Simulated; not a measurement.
# Tl4Se4Zn2, PBE: a self-consistent calculation at fixed positions

Program: an electronic-structure code (development build), plane waves with its own PAW datasets. The cell is a known structure type with other elements put in, then strained and with its atoms displaced. It was generated, and needn't be a real material.

## Input

Lengths are in Å, energies in eV and positions fractional. Keys for the starting density, mixing and convergence are left out.

```yaml
crystal:
  lattice:
    - [0.006265, -0.245281, 6.532577]
    - [6.750246, -3.655387, 3.401664]
    - [6.719061, 3.606841, -3.388831]
  atoms:
    - { symbol: Tl, position: [0.34575, 0.069484, 0.701684] }
    - { symbol: Tl, position: [0.702066, 0.96902, 0.338334] }
    - { symbol: Tl, position: [0.134597, 0.669493, 0.009954] }
    - { symbol: Tl, position: [0.808655, 0.326218, 0.960811] }
    - { symbol: Se, position: [0.28752, 0.806785, 0.393] }
    - { symbol: Se, position: [0.775612, 0.145552, 0.608915] }
    - { symbol: Se, position: [0.190677, 0.424246, 0.8232] }
    - { symbol: Se, position: [0.780885, 0.605103, 0.189034] }
    - { symbol: Zn, position: [0.296705, 0.475872, 0.500961] }
    - { symbol: Zn, position: [0.768078, 0.523976, 0.499388] }
kpoints:
  mp_grid: { grid: [4, 3, 3], shift: [0.5, 0.0, 0.0] }
magnetization:
  spin_polarized: false
scf:
  occupations: { method: fermi_dirac }
  lower_state_search: "off"
hamiltonian:
  pseudopotentials: { kind: paw }
  xc: pbe
basis:
  ecutwfc: 420
```

## Result

- Free energy: -74294.8632 eV per cell, -7429.4863 eV per atom (its zero depends on the PAW datasets)
- Energy extrapolated to zero smearing: -74294.8622 eV per cell
- Valence electrons: 140
- k-points at the start of the run: 18
- Spin: not polarised

Electrons near each atom are the smooth valence density's integral over a sphere (radii in Å: Tl 1.40, Se 1.40, Zn 1.40). The spheres may overlap, only waves up to 11 Å⁻¹ are summed, and the values aren't ionic charges.

| Atom | Electrons |
|---|---|
| Tl 1 | 11.16 |
| Tl 2 | 11.16 |
| Tl 3 | 11.16 |
| Tl 4 | 11.13 |
| Se 5 | 14.94 |
| Se 6 | 14.90 |
| Se 7 | 14.95 |
| Se 8 | 14.93 |
| Zn 9 | 11.00 |
| Zn 10 | 11.17 |

Long-wave Fourier components of the smooth valence density, as its integral over the cell times exp(-iG·r), in electrons:

| h k l | d, Å | Re | Im |
|---|---|---|---|
| 0 1 1 | 6.734 | 21.2 | 0.02 |
| 0 1 0 | 6.231 | -21.5 | 1.75 |
| 0 0 1 | 6.195 | -19.9 | 2.78 |
| 1 1 0 | 5.871 | -1.99 | 5.16 |
| 1 0 -1 | 5.864 | -1.26 | -5.24 |
| 1 1 -1 | 4.958 | 0.08 | 2.21 |
| 1 0 0 | 4.604 | 6.27 | 4.25 |
| 1 2 0 | 4.005 | 19.3 | 1.44 |
| 1 0 -2 | 3.981 | -18.5 | 2.73 |
| 1 -1 -1 | 3.807 | 11.8 | -4.55 |
| 1 1 1 | 3.795 | -21.0 | -1.09 |
| 0 2 1 | 3.792 | -19.3 | 7.88 |
| 0 1 2 | 3.767 | -29.7 | -1.91 |
| 1 2 1 | 3.700 | -3.58 | -13.2 |

This state isn't known to be the ground state.
